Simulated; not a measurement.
# OC2SH6, LDA: a self-consistent calculation at fixed positions

Program: an electronic-structure code (development build), plane waves with its own PAW datasets. The system is an isolated atom, molecule or cluster in a periodic box.

## Input

Lengths are in Å, energies in eV and positions fractional. Keys for the starting density, mixing and convergence are left out.

```yaml
crystal:
  lattice:
    - [11.011875, 0.0, 0.0]
    - [0.0, 11.299679, 0.0]
    - [0.0, 0.0, 13.625981]
  atoms:
    - { symbol: O, position: [0.446171587, 0.477945371, 0.456233885] }
    - { symbol: C, position: [0.529276094, 0.462922421, 0.533117857] }
    - { symbol: S, position: [0.452411457, 0.609629563, 0.402114376] }
    - { symbol: C, position: [0.476464177, 0.535323518, 0.623351008] }
    - { symbol: H, position: [0.614387601, 0.50463512, 0.507978085] }
    - { symbol: H, position: [0.543096247, 0.375790797, 0.549623747] }
    - { symbol: H, position: [0.486894381, 0.567238367, 0.311633749] }
    - { symbol: H, position: [0.522200916, 0.49764063, 0.688366251] }
    - { symbol: H, position: [0.385612399, 0.521027386, 0.627383361] }
    - { symbol: H, position: [0.502036131, 0.624209203, 0.616028636] }
kpoints:
  mp_grid: { grid: [1, 1, 1], shift: [0.0, 0.0, 0.0] }
magnetization:
  spin_polarized: false
scf:
  occupations: { method: fixed }
  lower_state_search: "off"
hamiltonian:
  pseudopotentials: { kind: paw }
  xc: lda
basis:
  ecutwfc: 420
```

## Result

- Free energy: -2002.5404 eV per cell, -200.2540 eV per atom (its zero depends on the PAW datasets)
- Valence electrons: 26
- k-points at the start of the run: 1
- Spin: not polarised

Electrons near each atom are the smooth valence density's integral over a sphere (radii in Å: O 0.95, C 1.06, S 1.32, H 0.66). The spheres may overlap, only waves up to 11 Å⁻¹ are summed, and the values aren't ionic charges.

| Atom | Electrons |
|---|---|
| O 1 | 5.90 |
| C 2 | 4.82 |
| S 3 | 5.84 |
| C 4 | 4.68 |
| H 5 | 0.86 |
| H 6 | 0.96 |
| H 7 | 0.72 |
| H 8 | 0.84 |
| H 9 | 0.96 |
| H 10 | 0.91 |

Long-wave Fourier components of the smooth valence density, as its integral over the cell times exp(-iG·r), in electrons:

| h k l | d, Å | Re | Im |
|---|---|---|---|
| 0 0 1 | 13.626 | -21.1 | 0.25 |
| 0 1 0 | 11.300 | -22.8 | 3.30 |
| 1 0 0 | 11.012 | -23.7 | -3.24 |
| 0 1 1 | 8.698 | 19.9 | -2.72 |
| 0 1 -1 | 8.698 | 17.2 | -1.17 |
| 1 0 1 | 8.565 | 18.1 | 2.13 |
| 1 0 -1 | 8.565 | 20.2 | 2.84 |
| 1 1 0 | 7.886 | 22.0 | -0.15 |
| 1 -1 0 | 7.886 | 19.5 | 5.73 |
| 1 1 1 | 6.826 | -18.2 | 0.06 |
| 1 1 -1 | 6.826 | -17.4 | -0.96 |
| 1 -1 1 | 6.826 | -13.9 | -2.77 |
| 1 -1 -1 | 6.826 | -17.9 | -4.94 |
| 0 0 2 | 6.813 | 10.4 | 0.40 |

This state isn't known to be the ground state.
